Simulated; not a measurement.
# Si2Au2Tb, r2SCAN: a self-consistent calculation at fixed positions

Program: an electronic-structure code (development build), plane waves with its own PAW datasets. The cell is a known structure type with other elements put in, at an estimated volume. It was generated, and needn't be a real material.

## Input

Lengths are in Å, energies in eV and positions fractional. Keys for the starting density, mixing and convergence are left out.

```yaml
crystal:
  lattice:
    - [0.0, 4.225435, 0.0]
    - [4.225435, 0.0, 0.0]
    - [2.112717, 2.112717, -4.966097]
  atoms:
    - { symbol: Si, position: [0.375, 0.375, 0.25] }
    - { symbol: Si, position: [0.625, 0.625, 0.75] }
    - { symbol: Au, position: [0.75, 0.25, 0.5] }
    - { symbol: Au, position: [0.25, 0.75, 0.5] }
    - { symbol: Tb, position: [0.0, 0.0, 0.0] }
kpoints:
  mp_grid: { grid: [5, 5, 4], shift: [0.0, 0.0, 0.0] }
magnetization:
  spin_polarized: false
scf:
  occupations: { method: gaussian, width: 0.0208 }
  lower_state_search: standard
hamiltonian:
  pseudopotentials: { kind: paw }
  xc: r2scan
basis:
  ecutwfc: 500
```

## Result

- Free energy: -37559.1515 eV per cell, -7511.8303 eV per atom (its zero depends on the PAW datasets)
- Energy extrapolated to zero smearing: -37559.1508 eV per cell
- Valence electrons: 65
- k-points at the start of the run: 51 (the crystal's symmetry wasn't imposed)
- Spin: not polarised

Electrons near each atom are the smooth valence density's integral over a sphere (radii in Å: Si 1.40, Au 1.40, Tb 1.40). The spheres may overlap, only waves up to 11 Å⁻¹ are summed, and the values aren't ionic charges.

| Atom | Electrons |
|---|---|
| Si 1 | 3.77 |
| Si 2 | 3.77 |
| Au 3 | 18.25 |
| Au 4 | 18.25 |
| Tb 5 | 16.77 |

Long-wave Fourier components of the smooth valence density, as its integral over the cell times exp(-iG·r), in electrons:

| h k l | d, Å | Re | Im |
|---|---|---|---|
| 0 0 1 | 4.966 | -16.1 | 0.00 |
| 0 1 0 | 3.888 | 11.0 | 0.00 |
| 1 0 0 | 3.888 | 11.0 | 0.00 |
| 0 1 1 | 3.888 | 11.0 | 0.00 |
| 1 0 1 | 3.888 | 11.0 | 0.00 |
| 1 -1 0 | 2.988 | -9.77 | 0.00 |
| 1 1 1 | 2.988 | -9.78 | 0.00 |
| 0 1 -1 | 2.606 | 11.1 | 0.00 |
| 1 0 -1 | 2.606 | 11.1 | 0.00 |
| 0 1 2 | 2.606 | 11.2 | 0.00 |
| 1 0 2 | 2.606 | 11.1 | 0.00 |
| 1 1 0 | 2.560 | 30.1 | 0.00 |
| 1 -1 1 | 2.560 | 30.1 | 0.00 |
| 1 -1 -1 | 2.560 | 30.1 | 0.00 |

This state isn't known to be the ground state.
